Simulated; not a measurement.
# Br4Be2, PBE with spin-orbit coupling: a self-consistent calculation at fixed positions

Program: an electronic-structure code (development build), plane waves with its own PAW datasets. The cell is a known structure type with other elements put in, then strained and with its atoms displaced. It was generated, and needn't be a real material.

## Input

Lengths are in Å, energies in eV and positions fractional. Keys for the starting density, mixing and convergence are left out.

```yaml
crystal:
  lattice:
    - [-0.004288, 0.0026, 5.522081]
    - [5.599678, 0.016662, -0.004335]
    - [2.817442, 5.197199, -2.760769]
  atoms:
    - { symbol: Br, position: [0.143406, 0.091112, 0.250572] }
    - { symbol: Br, position: [0.900505, 0.915657, 0.774402] }
    - { symbol: Br, position: [0.400193, 0.327551, 0.773796] }
    - { symbol: Br, position: [0.624295, 0.657239, 0.240157] }
    - { symbol: Be, position: [0.240614, 0.0114, 0.99134] }
    - { symbol: Be, position: [0.7482, 0.005197, 0.010859] }
kpoints:
  mp_grid: { grid: [4, 4, 4], shift: [0.5, 0.0, 0.5] }
magnetization:
  noncollinear: true
  spin_orbit: true
scf:
  occupations: { method: fermi_dirac }
hamiltonian:
  pseudopotentials: { kind: paw_fr }
  xc: pbe
basis:
  ecutwfc: 420
```

## Result

- Free energy: -11325.6737 eV per cell, -1887.6123 eV per atom (its zero depends on the PAW datasets)
- Energy extrapolated to zero smearing: -11325.6737 eV per cell
- Valence electrons: 32
- k-points at the start of the run: 32
- Spin: spinor wavefunctions, with every site's spin moment under 0.01 μB

Electrons near each atom are the smooth valence density's integral over a sphere (radii in Å: Br 1.40, Be 1.31). The spheres may overlap, only waves up to 11 Å⁻¹ are summed, and the values aren't ionic charges.

| Atom | Electrons |
|---|---|
| Br 1 | 6.15 |
| Br 2 | 6.20 |
| Br 3 | 6.20 |
| Br 4 | 6.14 |
| Be 5 | 2.28 |
| Be 6 | 2.16 |

Long-wave Fourier components of the smooth valence density, as its integral over the cell times exp(-iG·r), in electrons:

| h k l | d, Å | Re | Im |
|---|---|---|---|
| 0 0 1 | 5.190 | 4.37 | -0.18 |
| 0 1 1 | 4.941 | 5.79 | 0.37 |
| 0 1 0 | 4.916 | 5.72 | -0.52 |
| 1 0 0 | 4.877 | -0.38 | -0.41 |
| 1 0 -1 | 4.873 | 0.10 | -0.22 |
| 1 -1 -1 | 3.935 | 0.46 | 0.06 |
| 1 1 0 | 3.929 | 0.69 | -0.33 |
| 1 -1 -2 | 3.141 | -12.0 | -0.02 |
| 1 1 1 | 3.140 | -11.8 | 1.84 |
| 1 -1 0 | 3.130 | 11.8 | -1.45 |
| 1 1 -1 | 3.125 | 11.9 | -0.42 |
| 0 1 2 | 2.951 | -0.48 | 0.74 |
| 0 1 -1 | 2.936 | -0.97 | -0.37 |
| 1 0 1 | 2.933 | -0.26 | 0.34 |

This state isn't known to be the ground state.
